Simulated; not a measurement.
# CeC2, PBE: a self-consistent calculation at fixed positions

Program: an electronic-structure code (development build), plane waves with its own PAW datasets. The cell is strained, with displaced atoms. It was generated, and needn't be a real material.

## Input

Lengths are in Å, energies in eV and positions fractional. Keys for the starting density, mixing and convergence are left out.

```yaml
crystal:
  lattice:
    - [0.115036, 3.829731, 0.122242]
    - [3.838662, 0.115036, 0.097226]
    - [1.895593, 1.87022, -3.045367]
  atoms:
    - { symbol: Ce, position: [0.006788, 0.993638, 0.991767] }
    - { symbol: C, position: [0.400944, 0.395512, 0.187477] }
    - { symbol: C, position: [0.591913, 0.601873, 0.804214] }
kpoints:
  mp_grid: { grid: [5, 5, 6], shift: [0.5, 0.0, 0.5] }
magnetization:
  spin_polarized: false
scf:
  occupations: { method: fermi_dirac }
  lower_state_search: "off"
hamiltonian:
  pseudopotentials: { kind: paw }
  xc: pbe
basis:
  ecutwfc: 420
```

## Result

- Free energy: -7077.6781 eV per cell, -2359.2260 eV per atom (its zero depends on the PAW datasets)
- Energy extrapolated to zero smearing: -7077.5963 eV per cell
- Valence electrons: 20
- k-points at the start of the run: 75
- Spin: not polarised

Electrons near each atom are the smooth valence density's integral over a sphere (radii in Å: Ce 1.40, C 1.06). The spheres may overlap, only waves up to 11 Å⁻¹ are summed, and the values aren't ionic charges.

| Atom | Electrons |
|---|---|
| Ce 1 | 9.33 |
| C 2 | 4.43 |
| C 3 | 4.42 |

Long-wave Fourier components of the smooth valence density, as its integral over the cell times exp(-iG·r), in electrons:

| h k l | d, Å | Re | Im |
|---|---|---|---|
| 1 0 0 | 3.359 | 1.07 | -0.33 |
| 0 1 0 | 3.344 | 1.21 | 0.18 |
| 0 1 1 | 3.204 | 0.73 | 0.32 |
| 1 0 1 | 3.179 | 0.87 | -0.16 |
| 0 0 1 | 3.147 | 6.47 | 0.29 |
| 1 1 1 | 2.786 | 8.52 | 0.45 |
| 1 -1 0 | 2.630 | 7.66 | -0.23 |
| 1 1 0 | 2.174 | 3.02 | 0.02 |
| 1 -1 -1 | 2.028 | 2.64 | -0.23 |
| 1 -1 1 | 2.009 | 2.34 | -0.02 |
| 1 1 2 | 2.007 | 2.59 | 0.24 |
| 0 2 1 | 1.915 | 3.48 | 0.25 |
| 2 0 1 | 1.909 | 3.46 | 0.13 |
| 1 0 -1 | 1.889 | 1.54 | -0.11 |

This state isn't known to be the ground state.
